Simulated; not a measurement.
# Ag5Ba2LaS6, PBE: a self-consistent calculation at fixed positions

Program: an electronic-structure code (development build), plane waves with its own PAW datasets. The cell is strained, with displaced atoms. It was generated, and needn't be a real material.

## Input

Lengths are in Å, energies in eV and positions fractional. Keys for the starting density, mixing and convergence are left out.

```yaml
crystal:
  lattice:
    - [-0.017044, 4.311565, -0.002379]
    - [7.12444, -2.183811, 0.001408]
    - [0.961703, 0.002495, -11.371876]
  atoms:
    - { symbol: Ag, position: [0.984375, 0.027231, 0.739744] }
    - { symbol: Ag, position: [0.06273, 0.950047, 0.257751] }
    - { symbol: Ag, position: [0.973793, 0.05801, 0.989878] }
    - { symbol: Ba, position: [0.165046, 0.460793, 0.302791] }
    - { symbol: Ba, position: [0.704587, 0.499754, 0.686415] }
    - { symbol: La, position: [0.492928, 0.002448, 0.495584] }
    - { symbol: S, position: [0.213885, 0.335685, 0.902416] }
    - { symbol: S, position: [0.831476, 0.662448, 0.10707] }
    - { symbol: S, position: [0.111282, 0.261022, 0.542849] }
    - { symbol: S, position: [0.896401, 0.73672, 0.426541] }
    - { symbol: Ag, position: [0.344262, 0.683974, 0.972497] }
    - { symbol: Ag, position: [0.680701, 0.334132, 0.043972] }
    - { symbol: S, position: [0.408923, 0.857223, 0.725378] }
    - { symbol: S, position: [0.580917, 0.168569, 0.251563] }
kpoints:
  mp_grid: { grid: [5, 3, 2], shift: [0.5, 0.0, 0.5] }
magnetization:
  spin_polarized: false
scf:
  occupations: { method: cold, width: 0.0147 }
  lower_state_search: "off"
hamiltonian:
  pseudopotentials: { kind: paw }
  xc: pbe
basis:
  ecutwfc: 420
```

## Result

- Free energy: -61527.6121 eV per cell, -4394.8294 eV per atom (its zero depends on the PAW datasets)
- Energy extrapolated to zero smearing: -61527.6121 eV per cell
- Valence electrons: 162
- k-points at the start of the run: 15
- Spin: not polarised

Electrons near each atom are the smooth valence density's integral over a sphere (radii in Å: Ag 1.40, Ba 1.40, La 1.40, S 1.32). The spheres may overlap, only waves up to 11 Å⁻¹ are summed, and the values aren't ionic charges.

| Atom | Electrons |
|---|---|
| Ag 1 | 18.07 |
| Ag 2 | 18.17 |
| Ag 3 | 18.12 |
| Ba 4 | 7.40 |
| Ba 5 | 7.32 |
| La 6 | 8.21 |
| S 7 | 5.46 |
| S 8 | 5.27 |
| S 9 | 5.38 |
| S 10 | 5.41 |
| Ag 11 | 17.92 |
| Ag 12 | 18.07 |
| S 13 | 5.38 |
| S 14 | 5.43 |

Long-wave Fourier components of the smooth valence density, as the integral over the cell of the density times exp(-iG·r), in electrons:

| h k l | d, Å | Re | Im |
|---|---|---|---|
| 0 0 1 | 11.372 | 33.1 | -2.62 |
| 0 1 0 | 7.090 | 27.2 | -5.47 |
| 0 1 1 | 6.258 | -7.52 | -1.15 |
| 0 1 -1 | 5.801 | -8.48 | -7.96 |
| 0 0 2 | 5.686 | 11.2 | -1.88 |
| 0 1 2 | 4.630 | -28.1 | -2.03 |
| 0 1 -2 | 4.264 | -10.8 | -8.97 |
| 1 -1 0 | 4.134 | 18.3 | 0.16 |
| 1 0 0 | 4.116 | 26.4 | -1.28 |
| 1 -1 -1 | 3.915 | 20.6 | 0.81 |
| 1 0 1 | 3.902 | 0.97 | 0.98 |
| 1 -1 1 | 3.856 | -18.1 | 15.5 |
| 1 0 -1 | 3.839 | 1.56 | 5.67 |
| 0 0 3 | 3.791 | 40.6 | -0.50 |

This state isn't known to be the ground state.
